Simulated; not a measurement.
# MnCo, PBEsol: a self-consistent calculation at fixed positions

Program: an electronic-structure code (development build), plane waves with its own PAW datasets. The cell is a known structure type with other elements put in, at an estimated volume, with no exact symmetry. It was generated, and needn't be a real material.

## Input

Lengths are in Å, energies in eV and positions fractional. Keys for the starting density, mixing and convergence are left out.

```yaml
crystal:
  lattice:
    - [2.57893479, -0.00287962, 0.02352606]
    - [-1.28760166, 2.13895403, 0.00290965]
    - [0.07338497, -0.03793089, 4.05018655]
  atoms:
    - { symbol: Mn, position: [0.311348988, 0.655817326, 0.245514854], spin: 3.39, spin_axis: [0.2655, 0.946, -0.18601] }
    - { symbol: Co, position: [0.648748464, 0.304350296, 0.747363017], spin: 2.26, spin_axis: [0.64902, 0.75041, -0.12517] }
kpoints:
  mp_grid: { grid: [8, 8, 5], shift: [0.0, 0.5, 0.5] }
magnetization:
  noncollinear: true
  spin_orbit: false
scf:
  occupations: { method: cold, width: 0.0443 }
hamiltonian:
  pseudopotentials: { kind: paw }
  xc: pbesol
basis:
  ecutwfc: 420
```

## Result

The moments were held by a constraint that the input above leaves out: spin_locking {"lock_directions": true}.

- Free energy: -8961.5628 eV per cell, -4480.7814 eV per atom (its zero depends on the PAW datasets)
- Energy extrapolated to zero smearing: -8961.5630 eV per cell
- Valence electrons: 32
- k-points at the start of the run: 160
- Spin: spinor wavefunctions
- Total spin moment of the cell: about (0.1, 0.1, 0.0) μB

Electrons near each atom are the smooth valence density's integral over a sphere (radii in Å: Mn 1.40, Co 1.39). The spheres may overlap, only waves up to 11 Å⁻¹ are summed, and the values aren't ionic charges. The spin moments are the program's own, under a smooth weight round each atom that overlaps its neighbours', so an atom can show some of a neighbour's spin and they needn't add up to the total.

| Atom | Electrons | Spin moment (x, y, z), μB |
|---|---|---|
| Mn 1 | 15.04 | 0.01, 0.04, -0.01 |
| Co 2 | 17.10 | 0.05, 0.06, -0.01 |

Long-wave Fourier components of the smooth valence density, as its integral over the cell times exp(-iG·r), in electrons:

| h k l | d, Å | Re | Im |
|---|---|---|---|
| 0 0 1 | 4.050 | 0.11 | 2.15 |
| 1 -1 0 | 2.208 | -10.3 | -1.79 |
| 1 0 0 | 2.208 | -9.19 | 0.73 |
| 0 1 0 | 2.138 | -7.76 | -2.91 |
| 0 0 2 | 2.025 | -17.1 | -0.74 |
| 1 -1 1 | 1.959 | 13.7 | -0.87 |
| 1 0 1 | 1.956 | -14.2 | -3.13 |
| 1 0 -1 | 1.921 | 13.9 | 2.47 |
| 1 -1 -1 | 1.919 | -13.5 | 1.45 |
| 0 1 -1 | 1.892 | -14.3 | -0.55 |
| 0 1 1 | 1.888 | 14.2 | 1.15 |
| 1 -1 2 | 1.511 | 6.93 | 1.86 |
| 1 0 2 | 1.509 | 6.09 | -0.63 |
| 1 0 -2 | 1.476 | 6.07 | -1.13 |
